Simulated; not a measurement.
# Sn2Y2Pt2, r2SCANh: a self-consistent calculation at fixed positions

Program: an electronic-structure code (development build), plane waves with its own PAW datasets. The cell is a known structure type with other elements put in, at an estimated volume. It was generated, and needn't be a real material.

## Input

Lengths are in Å, energies in eV and positions fractional. Keys for the starting density, mixing and convergence are left out.

```yaml
crystal:
  lattice:
    - [2.307039, 3.995908, 0.0]
    - [-2.307039, 3.995908, 0.0]
    - [0.0, 0.0, 7.338529]
  atoms:
    - { symbol: Sn, position: [0.6667, 0.6666, 0.47249] }
    - { symbol: Sn, position: [0.3334, 0.3333, 0.97249] }
    - { symbol: "Y", position: [0.0, 0.0, 0.2498] }
    - { symbol: "Y", position: [0.0, 0.0, 0.7498] }
    - { symbol: Pt, position: [0.6667, 0.6666, 0.07] }
    - { symbol: Pt, position: [0.3334, 0.3333, 0.57] }
kpoints:
  mp_grid: { grid: [3, 3, 1], shift: [0, 0, 0] }
magnetization:
  spin_polarized: false
scf:
  occupations: { method: fermi_dirac }
hamiltonian:
  pseudopotentials: { kind: paw }
  xc: r2scanh
basis:
  ecutwfc: 500
```

## Result

The hybrid ran on the mesh above. Its free energy and density were then corrected to a 5×5×3 mesh, by adding the change that an r2SCAN run showed between the two meshes.

- Free energy: -44874.1181 eV per cell, -7479.0197 eV per atom (its zero depends on the PAW datasets)
- Valence electrons: 86
- k-points at the start of the run: 4
- Spin: not polarised

Electrons near each atom are the smooth valence density's integral over a sphere (radii in Å: Sn 1.40, Y 1.40, Pt 1.40). The spheres may overlap, only waves up to 11 Å⁻¹ are summed, and the values aren't ionic charges.

| Atom | Electrons |
|---|---|
| Sn 1 | 12.41 |
| Sn 2 | 12.41 |
| Y 3 | 8.82 |
| Y 4 | 8.82 |
| Pt 5 | 17.08 |
| Pt 6 | 17.08 |

Long-wave Fourier components of the smooth valence density, as the integral over the cell of the density times exp(-iG·r), in electrons:

| h k l | d, Å | Re | Im |
|---|---|---|---|
| 0 1 0 | 3.996 | -9.86 | -0.01 |
| 1 0 0 | 3.996 | -9.86 | 0.01 |
| 1 1 0 | 3.996 | -9.85 | 0.00 |
| 0 0 2 | 3.669 | 21.4 | -13.4 |
| 0 1 1 | 3.509 | 11.9 | 3.72 |
| 0 1 -1 | 3.509 | -11.9 | 3.70 |
| 1 0 1 | 3.509 | 11.9 | 3.70 |
| 1 0 -1 | 3.509 | -11.9 | 3.72 |
| 1 1 1 | 3.509 | -11.9 | -3.71 |
| 1 1 -1 | 3.509 | 11.9 | -3.71 |
| 0 1 2 | 2.703 | -22.3 | 4.94 |
| 0 1 -2 | 2.703 | -22.3 | -4.95 |
| 1 0 2 | 2.703 | -22.3 | 4.95 |
| 1 0 -2 | 2.703 | -22.3 | -4.94 |

This state isn't known to be the ground state.
